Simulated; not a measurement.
# Ba3Mn3O9, PBE: a self-consistent calculation at fixed positions

Program: an electronic-structure code (development build), plane waves with its own PAW datasets. The cell is disordered. It was generated, and needn't be a real material.

## Input

Lengths are in Å, energies in eV and positions fractional. Keys for the starting density, mixing and convergence are left out.

```yaml
crystal:
  lattice:
    - [6.081895, -0.179611, -0.200225]
    - [-1.786196, 5.817949, -0.231921]
    - [-0.837777, -0.465255, 6.263929]
  atoms:
    - { symbol: Ba, position: [0.3506, 0.478062, 0.379406] }
    - { symbol: Ba, position: [0.976345, 0.21286, 0.72253] }
    - { symbol: Ba, position: [0.966338, 0.735728, 0.425123] }
    - { symbol: Mn, position: [0.415557, 0.552572, 0.941457] }
    - { symbol: Mn, position: [0.720503, 0.732668, 0.759238] }
    - { symbol: Mn, position: [0.063627, 0.654019, 0.993024] }
    - { symbol: O, position: [0.382967, 0.934214, 0.0085] }
    - { symbol: O, position: [0.581877, 0.247543, 0.80115] }
    - { symbol: O, position: [0.690534, 0.405329, 0.594337] }
    - { symbol: O, position: [0.32702, 0.058477, 0.267132] }
    - { symbol: O, position: [0.574261, 0.843281, 0.204723] }
    - { symbol: O, position: [0.314007, 0.211865, 0.035792] }
    - { symbol: O, position: [0.066897, 0.996581, 0.048714] }
    - { symbol: O, position: [0.327226, 0.107733, 0.557631] }
    - { symbol: O, position: [0.760967, 0.711855, 0.068147] }
kpoints:
  mp_grid: { grid: [3, 3, 3], shift: [0.5, 0.0, 0.0] }
magnetization:
  spin_polarized: false
scf:
  occupations: { method: fermi_dirac }
  lower_state_search: "off"
hamiltonian:
  pseudopotentials: { kind: paw }
  xc: pbe
basis:
  ecutwfc: 420
```

## Result

- Free energy: -34623.8781 eV per cell, -2308.2585 eV per atom (its zero depends on the PAW datasets)
- Energy extrapolated to zero smearing: -34623.5849 eV per cell
- Valence electrons: 129
- k-points at the start of the run: 14
- Spin: not polarised

Electrons near each atom are the smooth valence density's integral over a sphere (radii in Å: Ba 1.40, Mn 1.40, O 0.95). The spheres may overlap, only waves up to 11 Å⁻¹ are summed, and the values aren't ionic charges.

| Atom | Electrons |
|---|---|
| Ba 1 | 7.58 |
| Ba 2 | 7.59 |
| Ba 3 | 7.59 |
| Mn 4 | 14.68 |
| Mn 5 | 14.73 |
| Mn 6 | 14.61 |
| O 7 | 5.37 |
| O 8 | 5.33 |
| O 9 | 5.55 |
| O 10 | 5.41 |
| O 11 | 5.43 |
| O 12 | 5.53 |
| O 13 | 5.50 |
| O 14 | 5.44 |
| O 15 | 5.64 |

Long-wave Fourier components of the smooth valence density, as its integral over the cell times exp(-iG·r), in electrons:

| h k l | d, Å | Re | Im |
|---|---|---|---|
| 0 0 1 | 6.200 | 27.9 | 11.9 |
| 0 1 0 | 5.722 | -9.10 | 20.7 |
| 1 0 0 | 5.657 | -9.72 | -6.95 |
| 1 -1 0 | 4.938 | 21.2 | -15.5 |
| 1 0 -1 | 4.656 | 17.3 | -10.8 |
| 0 1 -1 | 4.505 | -8.66 | 28.7 |
| 1 -1 -1 | 3.978 | 3.76 | -1.72 |
| 0 1 1 | 3.957 | -0.23 | 7.29 |
| 1 0 1 | 3.824 | -18.6 | -11.3 |
| 1 -1 1 | 3.757 | -0.43 | 10.9 |
| 1 1 0 | 3.480 | -12.4 | 2.25 |
| 1 1 -1 | 3.330 | -1.26 | 0.66 |
| 0 0 2 | 3.100 | 14.9 | 0.32 |
| 1 -2 0 | 2.990 | 2.01 | -16.7 |

This state isn't known to be the ground state.
